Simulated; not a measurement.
# ZrAs4O6I, r2SCAN: a self-consistent calculation at fixed positions

Program: an electronic-structure code (development build), plane waves with its own PAW datasets. The cell is a known structure type with other elements put in, then strained and with its atoms displaced. It was generated, and needn't be a real material.

## Input

Lengths are in Å, energies in eV and positions fractional. Keys for the starting density, mixing and convergence are left out.

```yaml
crystal:
  lattice:
    - [5.144825, -0.002369, 0.001068]
    - [-2.574464, 4.502605, 0.000187]
    - [0.001819, 0.001419, 8.85528]
  atoms:
    - { symbol: Zr, position: [0.981042, 0.986899, 0.507158] }
    - { symbol: As, position: [0.344298, 0.677167, 0.202762] }
    - { symbol: As, position: [0.659833, 0.329336, 0.209404] }
    - { symbol: As, position: [0.337459, 0.674448, 0.788273] }
    - { symbol: As, position: [0.657557, 0.323271, 0.798862] }
    - { symbol: O, position: [0.497957, 0.999988, 0.316974] }
    - { symbol: O, position: [0.502633, 0.501178, 0.316724] }
    - { symbol: O, position: [0.985134, 0.504106, 0.325478] }
    - { symbol: O, position: [0.007024, 0.500693, 0.681158] }
    - { symbol: O, position: [0.493233, 0.503331, 0.677468] }
    - { symbol: O, position: [0.488703, 0.98684, 0.681626] }
    - { symbol: I, position: [0.003075, 0.997038, 0.99827] }
kpoints:
  mp_grid: { grid: [4, 4, 2], shift: [0.0, 0.5, 0.0] }
magnetization:
  spin_polarized: false
scf:
  occupations: { method: fermi_dirac }
  lower_state_search: "off"
hamiltonian:
  pseudopotentials: { kind: paw }
  xc: r2scan
basis:
  ecutwfc: 500
```

## Result

- Free energy: -34586.6170 eV per cell, -2882.2181 eV per atom (its zero depends on the PAW datasets)
- Energy extrapolated to zero smearing: -34586.4927 eV per cell
- Valence electrons: 125
- k-points at the start of the run: 16
- Spin: not polarised

Electrons near each atom are the smooth valence density's integral over a sphere (radii in Å: Zr 1.40, As 1.40, O 0.95, I 1.40). The spheres may overlap, only waves up to 11 Å⁻¹ are summed, and the values aren't ionic charges.

| Atom | Electrons |
|---|---|
| Zr 1 | 9.69 |
| As 2 | 14.91 |
| As 3 | 15.42 |
| As 4 | 15.70 |
| As 5 | 14.68 |
| O 6 | 5.86 |
| O 7 | 5.85 |
| O 8 | 5.76 |
| O 9 | 5.81 |
| O 10 | 5.81 |
| O 11 | 5.88 |
| I 12 | 15.11 |

Long-wave Fourier components of the smooth valence density, as its integral over the cell times exp(-iG·r), in electrons:

| h k l | d, Å | Re | Im |
|---|---|---|---|
| 0 0 1 | 8.855 | 5.68 | 0.66 |
| 0 1 0 | 4.501 | -11.1 | 1.86 |
| 1 -1 0 | 4.469 | -13.2 | -0.51 |
| 1 0 0 | 4.465 | -15.2 | 0.38 |
| 0 0 2 | 4.428 | -39.3 | -0.58 |
| 0 1 1 | 4.013 | 3.19 | -0.28 |
| 0 1 -1 | 4.012 | 4.06 | -1.56 |
| 1 -1 1 | 3.990 | 1.24 | -1.11 |
| 1 -1 -1 | 3.989 | 4.21 | -0.78 |
| 1 0 1 | 3.988 | 3.75 | 0.11 |
| 1 0 -1 | 3.986 | 0.18 | -1.76 |
| 0 1 2 | 3.157 | 39.9 | -0.30 |
| 0 1 -2 | 3.156 | 35.7 | 0.21 |
| 1 -1 2 | 3.146 | 42.1 | -1.07 |

This state isn't known to be the ground state.
